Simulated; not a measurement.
# Ce2Co6Si4, PBE: a self-consistent calculation at fixed positions

Program: an electronic-structure code (development build), plane waves with its own PAW datasets. The cell is a known structure type with other elements put in, at an estimated volume. It was generated, and needn't be a real material.

## Input

Lengths are in Å, energies in eV and positions fractional. Keys for the starting density, mixing and convergence are left out.

```yaml
crystal:
  lattice:
    - [0.0, 0.0, 5.472048]
    - [3.508703, -4.75588, 2.736024]
    - [3.508703, 4.75588, -2.736024]
  atoms:
    - { symbol: Ce, position: [0.9701, 0.75, 0.25] }
    - { symbol: Ce, position: [0.0299, 0.25, 0.75] }
    - { symbol: Co, position: [0.0, 0.2817, 0.2817] }
    - { symbol: Co, position: [0.5, 0.2183, 0.2183] }
    - { symbol: Co, position: [0.0, 0.7183, 0.7183] }
    - { symbol: Co, position: [0.5, 0.7817, 0.7817] }
    - { symbol: Co, position: [0.5, 0.0, 0.5] }
    - { symbol: Co, position: [0.5, 0.5, 0.0] }
    - { symbol: Si, position: [0.2705, 0.9251, 0.0749] }
    - { symbol: Si, position: [0.6207, 0.5749, 0.4251] }
    - { symbol: Si, position: [0.7295, 0.0749, 0.9251] }
    - { symbol: Si, position: [0.3793, 0.4251, 0.5749] }
kpoints:
  mp_grid: { grid: [4, 3, 3], shift: [0.0, 0.0, 0.0] }
magnetization:
  spin_polarized: false
scf:
  occupations: { method: cold, width: 0.0164 }
  lower_state_search: "off"
hamiltonian:
  pseudopotentials: { kind: paw }
  xc: pbe
basis:
  ecutwfc: 420
```

## Result

- Free energy: -46458.5193 eV per cell, -3871.5433 eV per atom (its zero depends on the PAW datasets)
- Energy extrapolated to zero smearing: -46458.5193 eV per cell
- Valence electrons: 142
- k-points at the start of the run: 14
- Spin: not polarised

Electrons near each atom are the smooth valence density's integral over a sphere (radii in Å: Ce 1.40, Co 1.39, Si 1.40). The spheres may overlap, only waves up to 11 Å⁻¹ are summed, and the values aren't ionic charges.

| Atom | Electrons |
|---|---|
| Ce 1 | 9.32 |
| Ce 2 | 9.32 |
| Co 3 | 16.95 |
| Co 4 | 16.95 |
| Co 5 | 16.95 |
| Co 6 | 16.95 |
| Co 7 | 16.81 |
| Co 8 | 16.81 |
| Si 9 | 3.73 |
| Si 10 | 3.73 |
| Si 11 | 3.73 |
| Si 12 | 3.73 |

Long-wave Fourier components of the smooth valence density, as its integral over the cell times exp(-iG·r), in electrons:

| h k l | d, Å | Re | Im |
|---|---|---|---|
| 0 1 -1 | 4.756 | 19.8 | 0.00 |
| 1 0 0 | 4.743 | -18.5 | 0.00 |
| 1 1 -1 | 4.743 | 18.5 | 0.00 |
| 1 0 -1 | 4.315 | -11.4 | 0.00 |
| 1 1 0 | 4.315 | -11.4 | 0.00 |
| 0 1 1 | 3.509 | -59.4 | 0.00 |
| 1 0 1 | 3.196 | -7.43 | 0.00 |
| 1 1 -2 | 3.196 | -7.43 | 0.00 |
| 1 2 -1 | 3.196 | -7.43 | 0.00 |
| 1 -1 0 | 3.196 | -7.43 | 0.00 |
| 0 0 2 | 2.824 | -26.7 | 0.00 |
| 0 2 0 | 2.824 | -26.7 | 0.00 |
| 1 0 -2 | 2.821 | -30.9 | 0.00 |
| 1 1 1 | 2.821 | 30.9 | 0.00 |

This state isn't known to be the ground state.
